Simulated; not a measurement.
# Bi2YIO4, PBE: a self-consistent calculation at fixed positions

Program: an electronic-structure code (development build), plane waves with its own PAW datasets. The cell matches entry 1526549 of the Crystallography Open Database, at 1.033 times its volume per atom.

## Input

Lengths are in Å, energies in eV and positions fractional. Keys for the starting density, mixing and convergence are left out.

```yaml
crystal:
  lattice:
    - [3.940425, 0.0, 0.0]
    - [0.0, 3.940425, 0.0]
    - [0.0, 0.0, 9.656704]
  atoms:
    - { symbol: Bi, position: [0.5, 0.5, 0.7414] }
    - { symbol: Bi, position: [0.5, 0.5, 0.2586] }
    - { symbol: "Y", position: [0.0, 0.0, 0.0] }
    - { symbol: I, position: [0.0, 0.0, 0.5] }
    - { symbol: O, position: [0.5, 0.0, 0.858] }
    - { symbol: O, position: [0.0, 0.5, 0.858] }
    - { symbol: O, position: [0.5, 0.0, 0.142] }
    - { symbol: O, position: [0.0, 0.5, 0.142] }
kpoints:
  mp_grid: { grid: [5, 5, 2], shift: [0.5, 0.5, 0.5] }
magnetization:
  spin_polarized: false
scf:
  occupations: { method: fermi_dirac }
  lower_state_search: "off"
hamiltonian:
  pseudopotentials: { kind: paw }
  xc: pbe
basis:
  ecutwfc: 420
```

## Result

- Free energy: -38429.8242 eV per cell, -4803.7280 eV per atom (its zero depends on the PAW datasets)
- Energy extrapolated to zero smearing: -38429.8242 eV per cell
- Valence electrons: 82
- k-points at the start of the run: 6
- Spin: not polarised

Electrons near each atom are the smooth valence density's integral over a sphere (radii in Å: Bi 1.40, Y 1.40, I 1.40, O 0.95). The spheres may overlap, only waves up to 11 Å⁻¹ are summed, and the values aren't ionic charges.

| Atom | Electrons |
|---|---|
| Bi 1 | 12.68 |
| Bi 2 | 12.68 |
| Y 3 | 8.87 |
| I 4 | 15.12 |
| O 5 | 5.67 |
| O 6 | 5.67 |
| O 7 | 5.67 |
| O 8 | 5.67 |

Long-wave Fourier components of the smooth valence density, as the integral over the cell of the density times exp(-iG·r), in electrons:

| h k l | d, Å | Re | Im |
|---|---|---|---|
| 0 0 1 | 9.657 | 7.20 | 0.00 |
| 0 0 2 | 4.828 | -5.39 | 0.00 |
| 0 1 0 | 3.940 | -0.54 | 0.00 |
| 1 0 0 | 3.940 | -0.54 | 0.00 |
| 0 1 1 | 3.648 | -4.23 | 0.00 |
| 0 1 -1 | 3.648 | -4.23 | 0.00 |
| 1 0 1 | 3.648 | -4.23 | 0.00 |
| 1 0 -1 | 3.648 | -4.23 | 0.00 |
| 0 0 3 | 3.219 | -19.2 | 0.00 |
| 0 1 2 | 3.053 | 31.5 | 0.00 |
| 0 1 -2 | 3.053 | 31.5 | 0.00 |
| 1 0 2 | 3.053 | 31.5 | 0.00 |
| 1 0 -2 | 3.053 | 31.5 | 0.00 |
| 1 1 0 | 2.786 | 11.5 | 0.00 |

This state isn't known to be the ground state.
